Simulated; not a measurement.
# Pd4Ru4, a composed functional: a self-consistent calculation at fixed positions

Program: an electronic-structure code (development build), plane waves with its own PAW datasets. The cell is a known structure type with other elements put in, at an estimated volume. It was generated, and needn't be a real material.

## Input

Lengths are in Å, energies in eV and positions fractional. Keys for the starting density, mixing and convergence are left out.

```yaml
crystal:
  lattice:
    - [4.64045498, 0.0, 0.0]
    - [0.0, 4.64045498, 0.0]
    - [0.0, 0.0, 4.64045498]
  atoms:
    - { symbol: Pd, position: [0.3924, 0.3924, 0.3924] }
    - { symbol: Pd, position: [0.1076, 0.6076, 0.8924] }
    - { symbol: Pd, position: [0.8924, 0.1076, 0.6076] }
    - { symbol: Pd, position: [0.6076, 0.8924, 0.1076] }
    - { symbol: Ru, position: [0.09295, 0.09295, 0.09295] }
    - { symbol: Ru, position: [0.40705, 0.90705, 0.59295] }
    - { symbol: Ru, position: [0.59295, 0.40705, 0.90705] }
    - { symbol: Ru, position: [0.90705, 0.59295, 0.40705] }
kpoints:
  mp_grid: { grid: [2, 2, 2], shift: [0, 0, 0] }
magnetization:
  spin_polarized: false
scf:
  occupations: { method: fermi_dirac }
hamiltonian:
  pseudopotentials: { kind: paw }
  xc: { preset: r2scan0, exx: 0.144 }
basis:
  ecutwfc: 500
```

## Result

The hybrid ran on the mesh above. Its free energy and density were then corrected to a 4×4×4 mesh, by adding the change that an r2SCAN run showed between the two meshes.

- Free energy: -51491.7616 eV per cell, -6436.4702 eV per atom (its zero depends on the PAW datasets)
- Valence electrons: 136
- k-points at the start of the run: 4
- Spin: not polarised

Electrons near each atom are the smooth valence density's integral over a sphere (radii in Å: Pd 1.40, Ru 1.40). The spheres may overlap, only waves up to 11 Å⁻¹ are summed, and the values aren't ionic charges.

| Atom | Electrons |
|---|---|
| Pd 1 | 18.12 |
| Pd 2 | 18.12 |
| Pd 3 | 18.12 |
| Pd 4 | 18.12 |
| Ru 5 | 15.68 |
| Ru 6 | 15.68 |
| Ru 7 | 15.68 |
| Ru 8 | 15.68 |

Long-wave Fourier components of the smooth valence density, as its integral over the cell times exp(-iG·r), in electrons:

| h k l | d, Å | Re | Im |
|---|---|---|---|
| 0 1 1 | 3.281 | 0.00 | 5.10 |
| 0 1 -1 | 3.281 | 0.00 | 5.10 |
| 1 0 1 | 3.281 | 0.00 | 5.10 |
| 1 0 -1 | 3.281 | 0.00 | -5.10 |
| 1 1 0 | 3.281 | 0.00 | 5.10 |
| 1 -1 0 | 3.281 | 0.00 | 5.10 |
| 1 1 1 | 2.679 | -0.02 | 16.1 |
| 1 1 -1 | 2.679 | -0.02 | -16.1 |
| 1 -1 1 | 2.679 | -0.02 | -16.1 |
| 1 -1 -1 | 2.679 | -0.02 | 16.1 |
| 0 0 2 | 2.320 | 19.1 | 0.00 |
| 0 2 0 | 2.320 | 19.1 | 0.00 |
| 2 0 0 | 2.320 | 19.1 | 0.00 |
| 0 1 2 | 2.075 | 0.00 | -42.5 |

This state isn't known to be the ground state.
